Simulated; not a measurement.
# BaCaCo4O8, PBE: a self-consistent calculation at fixed positions

Program: an electronic-structure code (development build), plane waves with its own PAW datasets. The cell is a known structure type with other elements put in, then strained and with its atoms displaced. It was generated, and needn't be a real material.

## Input

Lengths are in Å, energies in eV and positions fractional. Keys for the starting density, mixing and convergence are left out.

```yaml
crystal:
  lattice:
    - [5.330849, -0.005003, -0.004724]
    - [-2.669757, 4.629565, 0.000441]
    - [-0.00673, -0.00316, 7.618208]
  atoms:
    - { symbol: Ba, position: [0.026831, 0.031977, 0.985883] }
    - { symbol: Ca, position: [0.007161, 0.026413, 0.495605] }
    - { symbol: Co, position: [0.318022, 0.660644, 0.235738] }
    - { symbol: Co, position: [0.350788, 0.691404, 0.752324] }
    - { symbol: Co, position: [0.643557, 0.312817, 0.774758] }
    - { symbol: Co, position: [0.663077, 0.344344, 0.242119] }
    - { symbol: O, position: [0.331303, 0.667741, 0.977293] }
    - { symbol: O, position: [0.668471, 0.342959, 0.001855] }
    - { symbol: O, position: [0.337325, 0.024588, 0.310622] }
    - { symbol: O, position: [0.964211, 0.279833, 0.318482] }
    - { symbol: O, position: [0.676731, 0.698716, 0.29845] }
    - { symbol: O, position: [0.954273, 0.650782, 0.690037] }
    - { symbol: O, position: [0.656987, 0.010719, 0.685157] }
    - { symbol: O, position: [0.342933, 0.355246, 0.677377] }
kpoints:
  mp_grid: { grid: [4, 4, 3], shift: [0.5, 0.5, 0.0] }
magnetization:
  spin_polarized: false
scf:
  occupations: { method: gaussian, width: 0.0103 }
  lower_state_search: "off"
hamiltonian:
  pseudopotentials: { kind: paw }
  xc: pbe
basis:
  ecutwfc: 420
```

## Result

- Free energy: -32808.4844 eV per cell, -2343.4632 eV per atom (its zero depends on the PAW datasets)
- Energy extrapolated to zero smearing: -32808.4838 eV per cell
- Valence electrons: 136
- k-points at the start of the run: 24
- Spin: not polarised

Electrons near each atom are the smooth valence density's integral over a sphere (radii in Å: Ba 1.40, Ca 1.40, Co 1.39, O 0.95). The spheres may overlap, only waves up to 11 Å⁻¹ are summed, and the values aren't ionic charges.

| Atom | Electrons |
|---|---|
| Ba 1 | 7.36 |
| Ca 2 | 8.91 |
| Co 3 | 16.83 |
| Co 4 | 17.86 |
| Co 5 | 17.95 |
| Co 6 | 17.53 |
| O 7 | 5.63 |
| O 8 | 5.67 |
| O 9 | 5.63 |
| O 10 | 5.63 |
| O 11 | 5.60 |
| O 12 | 5.57 |
| O 13 | 5.72 |
| O 14 | 5.64 |

Long-wave Fourier components of the smooth valence density, as its integral over the cell times exp(-iG·r), in electrons:

| h k l | d, Å | Re | Im |
|---|---|---|---|
| 0 0 1 | 7.618 | 2.36 | 0.81 |
| 0 1 0 | 4.627 | -17.6 | -3.08 |
| 1 -1 0 | 4.623 | -19.4 | -0.28 |
| 1 0 0 | 4.615 | -23.8 | 0.43 |
| 0 1 -1 | 3.956 | -8.25 | -1.28 |
| 1 -1 -1 | 3.954 | -8.77 | -0.79 |
| 0 1 1 | 3.953 | -10.9 | 1.84 |
| 1 0 -1 | 3.951 | -9.40 | 4.16 |
| 1 -1 1 | 3.950 | -9.51 | -4.36 |
| 1 0 1 | 3.944 | -8.67 | -4.42 |
| 0 0 2 | 3.809 | -53.9 | 2.44 |
| 0 1 -2 | 2.942 | 21.5 | -5.62 |
| 1 -1 -2 | 2.941 | 25.8 | 2.15 |
| 1 0 -2 | 2.941 | 33.1 | -2.31 |

This state isn't known to be the ground state.
